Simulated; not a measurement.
# PdF, PBE: a self-consistent calculation at fixed positions

Program: an electronic-structure code (development build), plane waves with its own PAW datasets. The cell is a known structure type with other elements put in, at an estimated volume. It was generated, and needn't be a real material.

## Input

Lengths are in Å, energies in eV and positions fractional. Keys for the starting density, mixing and convergence are left out.

```yaml
crystal:
  lattice:
    - [0.0, 2.168067, 2.168067]
    - [2.168067, 0.0, 2.168067]
    - [2.168067, 2.168067, 0.0]
  atoms:
    - { symbol: Pd, position: [0.0, 0.0, 0.0] }
    - { symbol: F, position: [0.25, 0.25, 0.25] }
kpoints:
  mp_grid: { grid: [7, 7, 7], shift: [0.0, 0.0, 0.0] }
magnetization:
  spin_polarized: false
scf:
  occupations: { method: methfessel_paxton, width: 0.0501 }
  lower_state_search: "off"
hamiltonian:
  pseudopotentials: { kind: paw }
  xc: pbe
basis:
  ecutwfc: 420
```

## Result

- Free energy: -7774.9269 eV per cell, -3887.4634 eV per atom (its zero depends on the PAW datasets)
- Energy extrapolated to zero smearing: -7774.9268 eV per cell
- Valence electrons: 25
- k-points at the start of the run: 20
- Spin: not polarised

Electrons near each atom are the smooth valence density's integral over a sphere (radii in Å: Pd 1.40, F 0.96). The spheres may overlap, only waves up to 11 Å⁻¹ are summed, and the values aren't ionic charges.

| Atom | Electrons |
|---|---|
| Pd 1 | 18.43 |
| F 2 | 7.07 |

Long-wave Fourier components of the smooth valence density, as its integral over the cell times exp(-iG·r), in electrons:

| h k l | d, Å | Re | Im |
|---|---|---|---|
| 0 0 1 | 2.503 | 9.94 | -4.75 |
| 0 1 0 | 2.503 | 9.94 | -4.75 |
| 1 0 0 | 2.503 | 9.94 | -4.75 |
| 1 1 1 | 2.503 | 9.94 | 4.75 |
| 0 1 1 | 2.168 | 4.08 | 0.00 |
| 1 0 1 | 2.168 | 4.08 | 0.00 |
| 1 1 0 | 2.168 | 4.08 | 0.00 |
| 0 1 -1 | 1.533 | 7.31 | 0.00 |
| 1 0 -1 | 1.533 | 7.31 | 0.00 |
| 1 1 2 | 1.533 | 7.31 | 0.00 |
| 1 2 1 | 1.533 | 7.31 | 0.00 |
| 1 -1 0 | 1.533 | 7.31 | 0.00 |
| 2 1 1 | 1.533 | 7.31 | 0.00 |
| 0 1 2 | 1.307 | 2.85 | 2.08 |

This state isn't known to be the ground state.
